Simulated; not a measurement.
# Se6Zr2, PBE: a self-consistent calculation at fixed positions

Program: an electronic-structure code (development build), plane waves with its own PAW datasets. The cell is a slab in vacuum. It was generated, and needn't be a real material.

## Input

Lengths are in Å, energies in eV and positions fractional. Keys for the starting density, mixing and convergence are left out.

```yaml
crystal:
  lattice:
    - [9.460199, 0.0, 0.0]
    - [-0.682486, 6.462824, 0.0]
    - [0.0, 0.0, 20.77154215]
  atoms:
    - { symbol: Se, position: [0.535417, 0.416058, 0.55478693] }
    - { symbol: Se, position: [0.400811, 0.949354, 0.55239344] }
    - { symbol: Zr, position: [0.631089, 0.120804, 0.49481283] }
    - { symbol: Zr, position: [0.341206, 0.593908, 0.47245697] }
    - { symbol: Se, position: [0.157245, 0.260405, 0.52159361] }
    - { symbol: Se, position: [0.813566, 0.460474, 0.44793405] }
    - { symbol: Se, position: [0.149175, 0.862197, 0.44521307] }
    - { symbol: Se, position: [0.824878, 0.854431, 0.54526862] }
kpoints:
  mp_grid: { grid: [2, 3, 1], shift: [0.0, 0.5, 0.0] }
magnetization:
  spin_polarized: false
scf:
  occupations: { method: fermi_dirac }
hamiltonian:
  pseudopotentials: { kind: paw }
  xc: pbe
basis:
  ecutwfc: 420
efield:
  axis: 3
  dipole_correction: true
```

## Result

- Free energy: -41180.8591 eV per cell, -5147.6074 eV per atom (its zero depends on the PAW datasets)
- Energy extrapolated to zero smearing: -41180.6747 eV per cell
- Valence electrons: 120
- k-points at the start of the run: 4
- Spin: not polarised

Electrons near each atom are the smooth valence density's integral over a sphere (radii in Å: Se 1.40, Zr 1.40). The spheres may overlap, only waves up to 11 Å⁻¹ are summed, and the values aren't ionic charges.

| Atom | Electrons |
|---|---|
| Se 1 | 14.92 |
| Se 2 | 14.86 |
| Zr 3 | 9.88 |
| Zr 4 | 9.75 |
| Se 5 | 14.65 |
| Se 6 | 14.67 |
| Se 7 | 14.73 |
| Se 8 | 14.66 |

Long-wave Fourier components of the smooth valence density, as its integral over the cell times exp(-iG·r), in electrons:

| h k l | d, Å | Re | Im |
|---|---|---|---|
| 0 0 1 | 20.771 | -114 | 4.32 |
| 0 0 2 | 10.386 | 97.5 | -8.17 |
| 1 0 0 | 9.408 | -9.95 | -4.01 |
| 1 0 1 | 8.570 | 8.14 | -5.74 |
| 1 0 -1 | 8.570 | 10.6 | 13.8 |
| 1 0 2 | 6.973 | -5.56 | 13.6 |
| 1 0 -2 | 6.973 | -10.0 | -21.7 |
| 0 0 3 | 6.924 | -73.5 | 11.2 |
| 0 1 0 | 6.463 | 3.43 | 0.50 |
| 0 1 1 | 6.171 | -0.37 | 5.22 |
| 0 1 -1 | 6.171 | -6.35 | -4.84 |
| 1 -1 0 | 5.609 | 0.73 | -18.1 |
| 1 0 3 | 5.576 | 2.74 | -18.3 |
| 1 0 -3 | 5.576 | 8.30 | 26.5 |

This state isn't known to be the ground state.
